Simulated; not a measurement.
# Ir, PBE: a self-consistent calculation at fixed positions

Program: an electronic-structure code (development build), plane waves with its own PAW datasets. The system is an isolated atom, molecule or cluster in a periodic box.

## Input

Lengths are in Å, energies in eV and positions fractional. Keys for the starting density, mixing and convergence are left out.

```yaml
crystal:
  lattice:
    - [8.799563, 0.0, 0.0]
    - [0.0, 8.273845, 0.0]
    - [0.0, 0.0, 5.314865]
  atoms:
    - { symbol: Ir, position: [0.029006, 0.855026, 0.813413] }
kpoints:
  mp_grid: { grid: [1, 1, 1], shift: [0.0, 0.0, 0.0] }
magnetization:
  spin_polarized: false
scf:
  occupations: { method: fermi_dirac }
  lower_state_search: "off"
hamiltonian:
  pseudopotentials: { kind: paw }
  xc: pbe
basis:
  ecutwfc: 420
```

## Result

- Free energy: -11927.3422 eV per cell, -11927.3422 eV per atom (its zero depends on the PAW datasets)
- Energy extrapolated to zero smearing: -11927.0116 eV per cell
- Valence electrons: 17
- k-points at the start of the run: 1
- Spin: not polarised

Electrons near each atom are the smooth valence density's integral over a sphere (radii in Å: Ir 1.40). The spheres may overlap, only waves up to 11 Å⁻¹ are summed, and the values aren't ionic charges.

| Atom | Electrons |
|---|---|
| Ir 1 | 15.24 |

Long-wave Fourier components of the smooth valence density, as its integral over the cell times exp(-iG·r), in electrons:

| h k l | d, Å | Re | Im |
|---|---|---|---|
| 1 0 0 | 8.800 | 15.6 | -2.87 |
| 0 1 0 | 8.274 | 9.61 | 12.4 |
| 1 1 0 | 6.028 | 10.9 | 9.75 |
| 1 -1 0 | 6.028 | 6.73 | -13.0 |
| 0 0 1 | 5.315 | 5.41 | 12.8 |
| 1 0 1 | 4.549 | 7.18 | 11.0 |
| 1 0 -1 | 4.549 | 2.81 | -12.8 |
| 0 1 1 | 4.472 | -6.37 | 11.3 |
| 0 1 -1 | 4.472 | 12.5 | -3.36 |
| 2 0 0 | 4.400 | 12.1 | -4.63 |
| 0 2 0 | 4.137 | -3.13 | 12.2 |
| 1 1 1 | 3.986 | -3.96 | 11.6 |
| 1 1 -1 | 3.986 | 11.0 | -5.25 |
| 1 -1 1 | 3.986 | 12.2 | 0.97 |

This state isn't known to be the ground state.
